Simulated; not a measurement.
# ReO6YSr2, r2SCAN +U: a self-consistent calculation at fixed positions

Program: an electronic-structure code (development build), plane waves with its own PAW datasets. The cell is strained, with displaced atoms. It was generated, and needn't be a real material.

## Input

Lengths are in Å, energies in eV and positions fractional. Keys for the starting density, mixing and convergence are left out.

```yaml
crystal:
  lattice:
    - [0.016237, 4.053685, 4.064084]
    - [4.072493, 0.005285, 4.075037]
    - [4.060092, 4.052237, 0.017685]
  atoms:
    - { symbol: Re, position: [0.996227, 0.991565, 0.005155] }
    - { symbol: O, position: [0.745172, 0.256086, 0.254813] }
    - { symbol: O, position: [0.251272, 0.757607, 0.234403] }
    - { symbol: O, position: [0.255933, 0.737714, 0.751639] }
    - { symbol: O, position: [0.751324, 0.25785, 0.734658] }
    - { symbol: O, position: [0.258776, 0.246205, 0.749356] }
    - { symbol: O, position: [0.761107, 0.750849, 0.247605] }
    - { symbol: "Y", position: [0.490387, 0.51107, 0.491725] }
    - { symbol: Sr, position: [0.259721, 0.237545, 0.246653] }
    - { symbol: Sr, position: [0.753086, 0.755006, 0.735831] }
kpoints:
  mp_grid: { grid: [4, 4, 4], shift: [0.0, 0.0, 0.5] }
magnetization:
  spin_polarized: false
scf:
  occupations: { method: gaussian, width: 0.1464 }
  lower_state_search: "off"
hamiltonian:
  pseudopotentials: { kind: paw }
  xc: r2scan
  hubbard:
    projectors: all-electron-ortho-atomic
    sites: [{ species: Re, l: d, u_eff: 1.47 }]
basis:
  ecutwfc: 500
```

## Result

- Free energy: -25270.6636 eV per cell, -2527.0664 eV per atom (its zero depends on the PAW datasets)
- Energy extrapolated to zero smearing: -25270.6376 eV per cell
- Valence electrons: 82
- k-points at the start of the run: 32
- Spin: not polarised

Electrons near each atom are the smooth valence density's integral over a sphere (radii in Å: Re 1.40, O 0.95, Y 1.40, Sr 1.40). The spheres may overlap, only waves up to 11 Å⁻¹ are summed, and the values aren't ionic charges.

| Atom | Electrons |
|---|---|
| Re 1 | 13.94 |
| O 2 | 5.76 |
| O 3 | 5.81 |
| O 4 | 5.78 |
| O 5 | 5.74 |
| O 6 | 5.76 |
| O 7 | 5.80 |
| Y 8 | 10.15 |
| Sr 9 | 7.98 |
| Sr 10 | 7.98 |

Eigenvalues of the Hubbard occupation matrices (for one spin):

- Re 1 5d: 0.40 0.41 0.42 0.59 0.66

Long-wave Fourier components of the smooth valence density, as its integral over the cell times exp(-iG·r), in electrons:

| h k l | d, Å | Re | Im |
|---|---|---|---|
| 1 1 1 | 4.699 | 3.21 | 0.13 |
| 0 1 0 | 4.691 | 3.66 | 1.05 |
| 1 0 0 | 4.674 | 2.81 | -0.20 |
| 0 0 1 | 4.672 | 2.87 | -0.71 |
| 1 1 0 | 4.061 | 15.6 | 1.07 |
| 0 1 1 | 4.058 | 15.5 | -0.18 |
| 1 0 1 | 4.050 | 15.6 | -1.22 |
| 1 2 1 | 2.881 | 12.8 | 1.25 |
| 2 1 1 | 2.870 | 12.7 | 1.64 |
| 1 1 2 | 2.868 | 12.7 | 0.10 |
| 1 -1 0 | 2.865 | 12.6 | -0.90 |
| 0 1 -1 | 2.865 | 12.7 | 1.39 |
| 1 0 -1 | 2.860 | 12.5 | -0.80 |
| 2 2 1 | 2.454 | 1.69 | 0.69 |

This state isn't known to be the ground state.
